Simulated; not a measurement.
# Ir2CB2Ce, r2SCAN +U with spin-orbit coupling: a self-consistent calculation at fixed positions

Program: an electronic-structure code (development build), plane waves with its own PAW datasets. The cell is strained, with displaced atoms. It was generated, and needn't be a real material.

## Input

Lengths are in Å, energies in eV and positions fractional. Keys for the starting density, mixing and convergence are left out.

```yaml
crystal:
  lattice:
    - [-0.002281, 3.926252, 0.008465]
    - [3.941634, -0.002281, -0.021269]
    - [1.998292, 1.950596, -5.254633]
  atoms:
    - { symbol: Ir, position: [0.753913, 0.247808, 0.501543], spin: 1, spin_axis: [0.33582, 0.3278, -0.88305] }
    - { symbol: Ir, position: [0.254358, 0.754934, 0.504326], spin: 1, spin_axis: [0.33582, 0.3278, -0.88305] }
    - { symbol: C, position: [0.994108, 0.99676, 0.003877] }
    - { symbol: B, position: [0.136575, 0.140718, 0.713478] }
    - { symbol: B, position: [0.866035, 0.857372, 0.284732] }
    - { symbol: Ce, position: [0.509155, 0.497893, 0.001604], spin: 1, spin_axis: [0.33582, 0.3278, -0.88305] }
kpoints:
  mp_grid: { grid: [5, 5, 4], shift: [0.0, 0.0, 0.0] }
magnetization:
  noncollinear: true
  spin_orbit: true
scf:
  occupations: { method: methfessel_paxton, width: 0.0265 }
hamiltonian:
  pseudopotentials: { kind: paw_fr }
  xc: r2scan
  hubbard:
    projectors: all-electron-ortho-atomic
    sites: [{ species: Ce, l: f, u_eff: 2.37 }]
basis:
  ecutwfc: 500
```

## Result

- Free energy: -30990.9537 eV per cell, -5165.1589 eV per atom (its zero depends on the PAW datasets)
- Energy extrapolated to zero smearing: -30990.9537 eV per cell
- Valence electrons: 56
- k-points at the start of the run: 100
- Spin: spinor wavefunctions
- Total spin moment of the cell: about (0.3, 0.3, -0.7) μB

Electrons near each atom are the smooth valence density's integral over a sphere (radii in Å: Ir 1.40, C 1.06, B 1.15, Ce 1.40). The spheres may overlap, only waves up to 11 Å⁻¹ are summed, and the values aren't ionic charges. The spin moments are the program's own, under a smooth weight round each atom that overlaps its neighbours', so an atom can show some of a neighbour's spin and they needn't add up to the total.

| Atom | Electrons | Spin moment (x, y, z), μB |
|---|---|---|
| Ir 1 | 16.22 | -0.01, -0.01, 0.04 |
| Ir 2 | 16.22 | -0.01, -0.01, 0.03 |
| C 3 | 4.17 | -0.02, -0.02, 0.06 |
| B 4 | 3.34 | 0.00, 0.00, 0.01 |
| B 5 | 3.39 | 0.00, 0.00, 0.01 |
| Ce 6 | 9.28 | 0.28, 0.28, -0.74 |

Eigenvalues of the Hubbard occupation matrices (spin and orbital together):

- Ce 6 4f: 0.01 0.01 0.01 0.01 0.01 0.01 0.01 0.01 0.01 0.02 0.02 0.03 0.03 0.93

Long-wave Fourier components of the smooth valence density, as its integral over the cell times exp(-iG·r), in electrons:

| h k l | d, Å | Re | Im |
|---|---|---|---|
| 0 0 1 | 5.248 | -17.5 | 0.35 |
| 0 1 1 | 3.703 | -1.80 | 0.01 |
| 1 0 0 | 3.683 | -0.90 | 0.45 |
| 0 1 0 | 3.677 | -0.45 | -0.01 |
| 1 0 1 | 3.672 | -0.89 | 0.43 |
| 1 -1 0 | 2.783 | -9.83 | 0.04 |
| 1 1 1 | 2.780 | -9.79 | 0.86 |
| 0 1 2 | 2.631 | -2.67 | -0.11 |
| 0 0 2 | 2.624 | 20.7 | -0.84 |
| 1 0 -1 | 2.618 | -3.40 | 0.34 |
| 1 0 2 | 2.607 | -3.63 | 0.25 |
| 0 1 -1 | 2.603 | -3.48 | 0.02 |
| 1 -1 -1 | 2.470 | 20.5 | -0.07 |
| 1 1 2 | 2.461 | 20.2 | -1.33 |

This state isn't known to be the ground state. An open f shell has many self-consistent states, and a run often ends in a higher one.
